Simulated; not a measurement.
# La3Mg3Tl3, PBE: a self-consistent calculation at fixed positions

Program: an electronic-structure code (development build), plane waves with its own PAW datasets. The cell matches entry 7222792 of the Crystallography Open Database, at 0.992 times its volume per atom.

## Input

Lengths are in Å, energies in eV and positions fractional. Keys for the starting density, mixing and convergence are left out.

```yaml
crystal:
  lattice:
    - [7.791446, 0.0, 0.0]
    - [-3.895723, 6.747593, 0.0]
    - [0.0, 0.0, 4.765217]
  atoms:
    - { symbol: La, position: [0.42374, 0.0, 0.0] }
    - { symbol: La, position: [0.57626, 0.57626, 0.0] }
    - { symbol: La, position: [0.0, 0.42374, 0.0] }
    - { symbol: Mg, position: [0.7552, 0.0, 0.5] }
    - { symbol: Mg, position: [0.2448, 0.2448, 0.5] }
    - { symbol: Mg, position: [0.0, 0.7552, 0.5] }
    - { symbol: Tl, position: [0.0, 0.0, 0.0] }
    - { symbol: Tl, position: [0.6667, 0.3333, 0.5] }
    - { symbol: Tl, position: [0.3333, 0.6667, 0.5] }
kpoints:
  mp_grid: { grid: [3, 3, 4], shift: [0.0, 0.0, 0.0] }
magnetization:
  spin_polarized: false
scf:
  occupations: { method: fermi_dirac }
  lower_state_search: "off"
hamiltonian:
  pseudopotentials: { kind: paw }
  xc: pbe
basis:
  ecutwfc: 420
```

## Result

- Free energy: -58857.4977 eV per cell, -6539.7220 eV per atom (its zero depends on the PAW datasets)
- Energy extrapolated to zero smearing: -58857.4328 eV per cell
- Valence electrons: 102
- k-points at the start of the run: 12
- Spin: not polarised

Electrons near each atom are the smooth valence density's integral over a sphere (radii in Å: La 1.40, Mg 1.40, Tl 1.40). The spheres may overlap, only waves up to 11 Å⁻¹ are summed, and the values aren't ionic charges.

| Atom | Electrons |
|---|---|
| La 1 | 8.19 |
| La 2 | 8.19 |
| La 3 | 8.19 |
| Mg 4 | 8.90 |
| Mg 5 | 8.90 |
| Mg 6 | 8.90 |
| Tl 7 | 11.44 |
| Tl 8 | 11.49 |
| Tl 9 | 11.49 |

Long-wave Fourier components of the smooth valence density, as its integral over the cell times exp(-iG·r), in electrons:

| h k l | d, Å | Re | Im |
|---|---|---|---|
| 0 1 0 | 6.748 | 2.89 | 0.00 |
| 1 0 0 | 6.748 | 2.89 | 0.00 |
| 1 -1 0 | 6.748 | 2.88 | 0.00 |
| 0 0 1 | 4.765 | -14.2 | 0.00 |
| 1 1 0 | 3.896 | 12.2 | 5.24 |
| 2 -1 0 | 3.896 | 12.2 | -5.24 |
| 1 -2 0 | 3.896 | 12.2 | 5.24 |
| 0 1 1 | 3.892 | 4.73 | 0.00 |
| 0 1 -1 | 3.892 | 4.73 | 0.00 |
| 1 0 1 | 3.892 | 4.73 | 0.00 |
| 1 0 -1 | 3.892 | 4.73 | 0.00 |
| 1 -1 1 | 3.892 | 4.74 | 0.00 |
| 1 -1 -1 | 3.892 | 4.74 | 0.00 |
| 0 2 0 | 3.374 | 2.71 | 0.00 |

This state isn't known to be the ground state.
